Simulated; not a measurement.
# AuBr5, a composed functional: a self-consistent calculation at fixed positions

Program: an electronic-structure code (development build), plane waves with its own PAW datasets. The system is an isolated atom, molecule or cluster in a periodic box.

## Input

Lengths are in Å, energies in eV and positions fractional. Keys for the starting density, mixing and convergence are left out.

```yaml
crystal:
  lattice:
    - [11.390854, 0.0, 0.0]
    - [0.0, 11.737876, 0.0]
    - [0.0, 0.0, 11.894665]
  atoms:
    - { symbol: Au, position: [0.503798264, 0.489448037, 0.497327153], spin: 0.3333 }
    - { symbol: Br, position: [0.363977236, 0.46760359, 0.653310989], spin: 0.3333 }
    - { symbol: Br, position: [0.6291244, 0.660887974, 0.478694982], spin: 0.3333 }
    - { symbol: Br, position: [0.509450059, 0.339112026, 0.346689011], spin: 0.3333 }
    - { symbol: Br, position: [0.343529473, 0.586334724, 0.385543763], spin: 0.3333 }
    - { symbol: Br, position: [0.656470527, 0.392364591, 0.598500959], spin: 0.3333 }
kpoints:
  mp_grid: { grid: [1, 1, 1], shift: [0.0, 0.0, 0.0] }
magnetization:
  spin_polarized: true
scf:
  occupations: { method: gaussian, width: 0.0212 }
hamiltonian:
  pseudopotentials: { kind: paw }
  xc: { exchange: slater, correlation: lda }
basis:
  ecutwfc: 420
```

## Result

- Free energy: -26331.1270 eV per cell, -4388.5212 eV per atom (its zero depends on the PAW datasets)
- Energy extrapolated to zero smearing: -26331.1228 eV per cell
- Valence electrons: 54
- k-points at the start of the run: 1
- Spin: collinear
- Total spin moment of the cell: about 2.0 μB

Electrons near each atom are the smooth valence density's integral over a sphere (radii in Å: Au 1.40, Br 1.40). The spheres may overlap, only waves up to 11 Å⁻¹ are summed, and the values aren't ionic charges. The spin moments are the program's own, from other spheres that don't overlap.

| Atom | Electrons | Spin moment, μB |
|---|---|---|
| Au 1 | 17.90 | 0.31 |
| Br 2 | 5.94 | 0.27 |
| Br 3 | 5.93 | 0.27 |
| Br 4 | 5.91 | 0.32 |
| Br 5 | 5.92 | 0.12 |
| Br 6 | 6.00 | 0.10 |

Long-wave Fourier components of the smooth valence density, as its integral over the cell times exp(-iG·r), in electrons:

| h k l | d, Å | Re | Im |
|---|---|---|---|
| 0 0 1 | 11.895 | -42.7 | -1.72 |
| 0 1 0 | 11.738 | -42.5 | -3.25 |
| 1 0 0 | 11.391 | -40.9 | 0.62 |
| 0 1 1 | 8.355 | 35.9 | -0.38 |
| 0 1 -1 | 8.355 | 32.4 | 1.27 |
| 1 0 1 | 8.227 | 31.3 | 0.16 |
| 1 0 -1 | 8.227 | 34.7 | -5.54 |
| 1 1 0 | 8.175 | 34.1 | 5.90 |
| 1 -1 0 | 8.175 | 31.2 | -2.02 |
| 1 1 1 | 6.737 | -26.0 | -1.96 |
| 1 1 -1 | 6.737 | -29.2 | -0.40 |
| 1 -1 1 | 6.737 | -26.1 | 1.61 |
| 1 -1 -1 | 6.737 | -26.8 | 1.65 |
| 0 0 2 | 5.947 | 20.5 | 2.28 |

This state isn't known to be the ground state.
